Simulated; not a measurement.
# Ba3In2Cl2O5F, PBE: a self-consistent calculation at fixed positions

Program: an electronic-structure code (development build), plane waves with its own PAW datasets. The cell is a crystal's, with a point defect. It was generated, and needn't be a real material.

## Input

Lengths are in Å, energies in eV and positions fractional. Keys for the starting density, mixing and convergence are left out.

```yaml
crystal:
  lattice:
    - [0.030438, 4.188584, -0.006062]
    - [4.192937, 0.030438, -0.009067]
    - [2.138367, 2.12735, -12.280499]
  atoms:
    - { symbol: Ba, position: [0.496598, 0.501439, 0.998145] }
    - { symbol: Ba, position: [0.331431, 0.338152, 0.320964] }
    - { symbol: Ba, position: [0.667894, 0.661611, 0.675155] }
    - { symbol: In, position: [0.087406, 0.076746, 0.83337] }
    - { symbol: In, position: [0.898749, 0.903032, 0.167662] }
    - { symbol: Cl, position: [0.22806, 0.214453, 0.587828] }
    - { symbol: Cl, position: [0.794524, 0.777811, 0.409252] }
    - { symbol: O, position: [0.591277, 0.077037, 0.806341] }
    - { symbol: O, position: [0.106712, 0.617907, 0.807525] }
    - { symbol: O, position: [0.445489, 0.879074, 0.188404] }
    - { symbol: O, position: [0.917303, 0.401055, 0.187495] }
    - { symbol: O, position: [0.984509, 0.99681, 0.00927] }
    - { symbol: F, position: [0.315695, 0.74666, 0.479856] }
kpoints:
  mp_grid: { grid: [4, 4, 2], shift: [0.5, 0.0, 0.5] }
magnetization:
  spin_polarized: false
scf:
  occupations: { method: fermi_dirac }
  lower_state_search: "off"
hamiltonian:
  pseudopotentials: { kind: paw }
  xc: pbe
basis:
  ecutwfc: 420
```

## Result

- Free energy: -34857.9289 eV per cell, -2681.3791 eV per atom (its zero depends on the PAW datasets)
- Energy extrapolated to zero smearing: -34857.8657 eV per cell
- Valence electrons: 107
- k-points at the start of the run: 16
- Spin: not polarised

Electrons near each atom are the smooth valence density's integral over a sphere (radii in Å: Ba 1.40, In 1.40, Cl 1.28, O 0.95, F 0.96). The spheres may overlap, only waves up to 11 Å⁻¹ are summed, and the values aren't ionic charges.

| Atom | Electrons |
|---|---|
| Ba 1 | 7.34 |
| Ba 2 | 7.45 |
| Ba 3 | 7.44 |
| In 4 | 11.76 |
| In 5 | 12.16 |
| Cl 6 | 6.28 |
| Cl 7 | 6.23 |
| O 8 | 5.68 |
| O 9 | 5.69 |
| O 10 | 5.74 |
| O 11 | 5.68 |
| O 12 | 5.71 |
| F 13 | 6.64 |

Long-wave Fourier components of the smooth valence density, as its integral over the cell times exp(-iG·r), in electrons:

| h k l | d, Å | Re | Im |
|---|---|---|---|
| 0 0 1 | 12.273 | 9.76 | -1.19 |
| 0 0 2 | 6.136 | -12.3 | 0.46 |
| 0 1 1 | 4.136 | 14.3 | -3.44 |
| 1 0 1 | 4.130 | 16.5 | 6.67 |
| 0 1 0 | 4.130 | 12.2 | 8.96 |
| 1 0 0 | 4.127 | 8.87 | -4.42 |
| 0 0 3 | 4.091 | -21.1 | -3.20 |
| 0 1 2 | 3.738 | 0.74 | 4.67 |
| 1 0 2 | 3.732 | 4.43 | -5.81 |
| 0 1 -1 | 3.725 | 3.20 | -6.12 |
| 1 0 -1 | 3.724 | 4.15 | 6.40 |
| 0 1 3 | 3.195 | -5.54 | -8.26 |
| 1 0 3 | 3.191 | -6.74 | 3.80 |
| 1 0 -2 | 3.182 | -12.6 | -5.11 |

This state isn't known to be the ground state.
